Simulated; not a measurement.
# Sn2Sc2Pd4, PBEsol: a self-consistent calculation at fixed positions

Program: an electronic-structure code (development build), plane waves with its own PAW datasets. The cell is a slab in vacuum. It was generated, and needn't be a real material.

## Input

Lengths are in Å, energies in eV and positions fractional. Keys for the starting density, mixing and convergence are left out.

```yaml
crystal:
  lattice:
    - [4.572037, 0.0, 0.0]
    - [2.239117, 3.960637, 0.0]
    - [0.0, 0.0, 23.32545794]
  atoms:
    - { symbol: Sn, position: [0.804058, 0.76941, 0.479274] }
    - { symbol: Sn, position: [0.15446, 0.094302, 0.63559129] }
    - { symbol: Sc, position: [0.19639, 0.058084, 0.39961713] }
    - { symbol: Sc, position: [0.460314, 0.441245, 0.54770732] }
    - { symbol: Pd, position: [0.452236, 0.422872, 0.42560434] }
    - { symbol: Pd, position: [0.766412, 0.773804, 0.59045582] }
    - { symbol: Pd, position: [0.756165, 0.838464, 0.36440871] }
    - { symbol: Pd, position: [0.121267, 0.173252, 0.52188933] }
kpoints:
  mp_grid: { grid: [5, 5, 1], shift: [0.0, 0.5, 0.0] }
magnetization:
  spin_polarized: false
scf:
  occupations: { method: fermi_dirac }
  lower_state_search: "off"
hamiltonian:
  pseudopotentials: { kind: paw }
  xc: pbesol
efield:
  axis: 3
  dipole_correction: true
basis:
  ecutwfc: 420
```

## Result

- Free energy: -43751.5773 eV per cell, -5468.9472 eV per atom (its zero depends on the PAW datasets)
- Energy extrapolated to zero smearing: -43751.5089 eV per cell
- Valence electrons: 122
- k-points at the start of the run: 13
- Spin: not polarised

Electrons near each atom are the smooth valence density's integral over a sphere (radii in Å: Sn 1.40, Sc 1.40, Pd 1.40). The spheres may overlap, only waves up to 11 Å⁻¹ are summed, and the values aren't ionic charges.

| Atom | Electrons |
|---|---|
| Sn 1 | 12.51 |
| Sn 2 | 12.21 |
| Sc 3 | 9.78 |
| Sc 4 | 9.75 |
| Pd 5 | 17.41 |
| Pd 6 | 17.42 |
| Pd 7 | 17.31 |
| Pd 8 | 17.58 |

Long-wave Fourier components of the smooth valence density, as its integral over the cell times exp(-iG·r), in electrons:

| h k l | d, Å | Re | Im |
|---|---|---|---|
| 0 0 1 | 23.326 | -102 | -4.00 |
| 0 0 2 | 11.663 | 55.2 | 5.00 |
| 0 0 3 | 7.775 | -6.17 | -1.94 |
| 0 0 4 | 5.831 | -22.0 | -3.62 |
| 0 0 5 | 4.665 | 23.5 | 8.65 |
| 1 0 0 | 3.980 | 2.61 | 6.13 |
| 0 1 0 | 3.961 | 12.9 | 5.55 |
| 1 1 0 | 3.939 | -21.7 | -0.89 |
| 1 0 1 | 3.923 | 4.59 | 4.01 |
| 1 0 -1 | 3.923 | -7.56 | -11.8 |
| 0 1 1 | 3.905 | -2.64 | -0.86 |
| 0 1 -1 | 3.905 | -12.3 | -4.41 |
| 0 0 6 | 3.888 | -8.70 | -10.7 |
| 1 1 1 | 3.884 | 29.1 | 0.02 |

This state isn't known to be the ground state.
